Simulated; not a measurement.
# O8Be6Sr2, r2SCAN: a self-consistent calculation at fixed positions

Program: an electronic-structure code (development build), plane waves with its own PAW datasets. The cell is strained, with displaced atoms. It was generated, and needn't be a real material.

## Input

Lengths are in Å, energies in eV and positions fractional. Keys for the starting density, mixing and convergence are left out.

```yaml
crystal:
  lattice:
    - [4.612582, -0.017165, 0.025803]
    - [-2.321156, 4.09589, -0.056791]
    - [0.050135, -0.098467, 9.063224]
  atoms:
    - { symbol: O, position: [0.674461, 0.312435, 0.240871] }
    - { symbol: O, position: [0.346786, 0.688241, 0.749988] }
    - { symbol: Be, position: [0.011209, 0.981297, 0.994016] }
    - { symbol: Be, position: [0.028202, 0.999786, 0.47636] }
    - { symbol: O, position: [0.657901, 0.981731, 0.998895] }
    - { symbol: O, position: [0.390135, 0.334385, 0.489126] }
    - { symbol: O, position: [0.021001, 0.686837, 0.0346] }
    - { symbol: O, position: [0.573174, 0.960689, 0.491317] }
    - { symbol: O, position: [0.329173, 0.348341, 0.000446] }
    - { symbol: O, position: [0.021655, 0.645053, 0.487137] }
    - { symbol: Sr, position: [0.312105, 0.672582, 0.258328] }
    - { symbol: Sr, position: [0.704167, 0.333344, 0.757087] }
    - { symbol: Be, position: [0.342223, 0.65445, 0.579467] }
    - { symbol: Be, position: [0.337674, 0.663582, 0.926166] }
    - { symbol: Be, position: [0.663514, 0.30258, 0.071469] }
    - { symbol: Be, position: [0.659868, 0.335968, 0.419025] }
kpoints:
  mp_grid: { grid: [5, 5, 2], shift: [0.0, 0.0, 0.5] }
magnetization:
  spin_polarized: false
scf:
  occupations: { method: gaussian, width: 0.1041 }
  lower_state_search: "off"
hamiltonian:
  pseudopotentials: { kind: paw }
  xc: r2scan
basis:
  ecutwfc: 500
```

## Result

- Free energy: -12241.5954 eV per cell, -765.0997 eV per atom (its zero depends on the PAW datasets)
- Energy extrapolated to zero smearing: -12241.5954 eV per cell
- Valence electrons: 80
- k-points at the start of the run: 25
- Spin: not polarised

Electrons near each atom are the smooth valence density's integral over a sphere (radii in Å: O 0.95, Be 1.31, Sr 1.40). The spheres may overlap, only waves up to 11 Å⁻¹ are summed, and the values aren't ionic charges.

| Atom | Electrons |
|---|---|
| O 1 | 5.85 |
| O 2 | 5.84 |
| Be 3 | 4.51 |
| Be 4 | 2.87 |
| O 5 | 5.90 |
| O 6 | 5.95 |
| O 7 | 5.89 |
| O 8 | 5.83 |
| O 9 | 5.85 |
| O 10 | 5.87 |
| Sr 11 | 8.13 |
| Sr 12 | 8.01 |
| Be 13 | 4.67 |
| Be 14 | 4.34 |
| Be 15 | 4.21 |
| Be 16 | 5.32 |

Long-wave Fourier components of the smooth valence density, as the integral over the cell of the density times exp(-iG·r), in electrons:

| h k l | d, Å | Re | Im |
|---|---|---|---|
| 0 0 1 | 9.061 | 0.29 | -2.72 |
| 0 0 2 | 4.531 | 12.3 | 0.99 |
| 0 1 0 | 4.087 | -10.9 | 2.25 |
| 1 -1 0 | 4.029 | -17.4 | -0.74 |
| 1 0 0 | 4.005 | -13.7 | -2.26 |
| 0 1 -1 | 3.756 | 0.63 | -0.94 |
| 1 -1 1 | 3.710 | 0.61 | 3.31 |
| 0 1 1 | 3.696 | 1.44 | -0.23 |
| 1 0 -1 | 3.664 | 4.34 | 2.73 |
| 1 0 1 | 3.661 | 2.08 | 0.53 |
| 1 -1 -1 | 3.654 | 4.85 | 1.29 |
| 0 1 -2 | 3.067 | 7.23 | 0.98 |
| 1 -1 2 | 3.042 | 8.58 | -0.94 |
| 0 0 3 | 3.020 | -1.17 | -5.68 |

This state isn't known to be the ground state.
